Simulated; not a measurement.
# C2Ir2Ba, a composed functional: a self-consistent calculation at fixed positions

Program: an electronic-structure code (development build), plane waves with its own PAW datasets. The cell is a known structure type with other elements put in, at an estimated volume. It was generated, and needn't be a real material.

## Input

Lengths are in Å, energies in eV and positions fractional. Keys for the starting density, mixing and convergence are left out.

```yaml
crystal:
  lattice:
    - [0.0, 3.67313053, 0.0]
    - [3.67313053, 0.0, 0.0]
    - [1.83656526, 1.83656526, -5.85131835]
  atoms:
    - { symbol: C, position: [0.3523, 0.3523, 0.2954] }
    - { symbol: C, position: [0.6477, 0.6477, 0.7046] }
    - { symbol: Ir, position: [0.75, 0.25, 0.5] }
    - { symbol: Ir, position: [0.25, 0.75, 0.5] }
    - { symbol: Ba, position: [0.0, 0.0, 0.0] }
kpoints:
  mp_grid: { grid: [5, 5, 3], shift: [0.0, 0.0, 0.0] }
magnetization:
  spin_polarized: false
scf:
  occupations: { method: methfessel_paxton, width: 0.016 }
  lower_state_search: "off"
hamiltonian:
  pseudopotentials: { kind: paw }
  xc:
    exchange: { pbe: { weight: 1.0, kappa: 0.459, mu: 0.2328 } }
    correlation: pbesol
basis:
  ecutwfc: 420
```

## Result

- Free energy: -30359.3098 eV per cell, -6071.8620 eV per atom (its zero depends on the PAW datasets)
- Energy extrapolated to zero smearing: -30359.3097 eV per cell
- Valence electrons: 52
- k-points at the start of the run: 24
- Spin: not polarised

Electrons near each atom are the smooth valence density's integral over a sphere (radii in Å: C 1.06, Ir 1.40, Ba 1.40). The spheres may overlap, only waves up to 11 Å⁻¹ are summed, and the values aren't ionic charges.

| Atom | Electrons |
|---|---|
| C 1 | 3.68 |
| C 2 | 3.68 |
| Ir 3 | 16.41 |
| Ir 4 | 16.41 |
| Ba 5 | 7.43 |

Long-wave Fourier components of the smooth valence density, as its integral over the cell times exp(-iG·r), in electrons:

| h k l | d, Å | Re | Im |
|---|---|---|---|
| 0 0 1 | 5.851 | -23.9 | 0.00 |
| 0 1 0 | 3.505 | 1.10 | 0.00 |
| 0 1 1 | 3.505 | 1.10 | 0.00 |
| 1 0 0 | 3.505 | 1.10 | 0.00 |
| 1 0 1 | 3.505 | 1.10 | 0.00 |
| 0 0 2 | 2.926 | 18.6 | 0.00 |
| 0 1 2 | 2.674 | 6.31 | 0.00 |
| 1 0 2 | 2.674 | 6.31 | 0.00 |
| 0 1 -1 | 2.674 | 6.31 | 0.00 |
| 1 0 -1 | 2.674 | 6.31 | 0.00 |
| 1 1 1 | 2.597 | -10.5 | 0.00 |
| 1 -1 0 | 2.597 | -10.5 | 0.00 |
| 1 -1 1 | 2.374 | 16.2 | 0.00 |
| 1 -1 -1 | 2.374 | 16.2 | 0.00 |

This state isn't known to be the ground state.
